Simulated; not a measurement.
# Fe4Cl4O4, r2SCAN: a self-consistent calculation at fixed positions

Program: an electronic-structure code (development build), plane waves with its own PAW datasets. The cell matches entry 2106381 of the Crystallography Open Database, at 1.020 times its volume per atom.

## Input

Lengths are in Å, energies in eV and positions fractional. Keys for the starting density, mixing and convergence are left out.

```yaml
crystal:
  lattice:
    - [3.80437026, 0.0, 3.32328852]
    - [0.0, 7.96804216, 0.0]
    - [3.80437026, 0.0, -3.32328852]
  atoms:
    - { symbol: Fe, position: [0.0, 0.11568, 0.25], spin: 4.0 }
    - { symbol: Fe, position: [0.5, 0.11568, 0.75], spin: 4.0 }
    - { symbol: Fe, position: [0.0, 0.88432, 0.75], spin: 4.0 }
    - { symbol: Fe, position: [0.5, 0.88432, 0.25], spin: 4.0 }
    - { symbol: Cl, position: [0.25, 0.33003, 0.0], spin: 0.0 }
    - { symbol: Cl, position: [0.75, 0.33003, 0.5], spin: 0.0 }
    - { symbol: Cl, position: [0.25, 0.66997, 0.5], spin: 0.0 }
    - { symbol: Cl, position: [0.75, 0.66997, 0.0], spin: 0.0 }
    - { symbol: O, position: [0.25, 0.95168, 0.0], spin: 0.0 }
    - { symbol: O, position: [0.75, 0.95168, 0.5], spin: 0.0 }
    - { symbol: O, position: [0.25, 0.04832, 0.5], spin: 0.0 }
    - { symbol: O, position: [0.75, 0.04832, 0.0], spin: 0.0 }
kpoints:
  mp_grid: { grid: [4, 3, 4], shift: [0.0, 0.5, 0.0] }
magnetization:
  spin_polarized: true
scf:
  occupations: { method: fermi_dirac }
hamiltonian:
  pseudopotentials: { kind: paw }
  xc: r2scan
basis:
  ecutwfc: 500
```

## Result

- Free energy: -24558.5950 eV per cell, -2046.5496 eV per atom (its zero depends on the PAW datasets)
- Energy extrapolated to zero smearing: -24558.5943 eV per cell
- Valence electrons: 116
- k-points at the start of the run: 26 (the crystal's symmetry wasn't imposed)
- Spin: collinear
- Total spin moment of the cell: about 0.0 μB

Electrons near each atom are the smooth valence density's integral over a sphere (radii in Å: Fe 1.40, Cl 1.28, O 0.95). The spheres may overlap, only waves up to 11 Å⁻¹ are summed, and the values aren't ionic charges. The spin moments are the program's own, from other spheres that don't overlap.

| Atom | Electrons | Spin moment, μB |
|---|---|---|
| Fe 1 | 15.51 | 3.78 |
| Fe 2 | 15.51 | -3.78 |
| Fe 3 | 15.51 | -3.78 |
| Fe 4 | 15.51 | 3.78 |
| Cl 5 | 6.24 | 0.00 |
| Cl 6 | 6.24 | 0.00 |
| Cl 7 | 6.24 | 0.00 |
| Cl 8 | 6.24 | 0.00 |
| O 9 | 5.74 | 0.00 |
| O 10 | 5.74 | 0.00 |
| O 11 | 5.74 | 0.00 |
| O 12 | 5.74 | 0.00 |

Long-wave Fourier components of the smooth valence density, as its integral over the cell times exp(-iG·r), in electrons:

| h k l | d, Å | Re | Im |
|---|---|---|---|
| 0 1 0 | 7.968 | 54.4 | 0.00 |
| 0 2 0 | 3.984 | 12.5 | 0.00 |
| 1 1 1 | 3.433 | -40.3 | 0.00 |
| 1 -1 1 | 3.433 | 40.3 | 0.00 |
| 1 1 -1 | 3.067 | 22.6 | 0.00 |
| 1 -1 -1 | 3.067 | -22.6 | 0.00 |
| 1 2 1 | 2.751 | -22.4 | 0.00 |
| 1 -2 1 | 2.751 | 22.4 | 0.00 |
| 0 3 0 | 2.656 | -2.21 | 0.00 |
| 1 2 -1 | 2.552 | 58.3 | 0.00 |
| 1 -2 -1 | 2.552 | -58.3 | 0.00 |
| 0 0 2 | 2.503 | -14.1 | 0.00 |
| 2 0 0 | 2.503 | 14.1 | 0.00 |
| 0 1 2 | 2.388 | -18.9 | 0.00 |

This state isn't known to be the ground state.
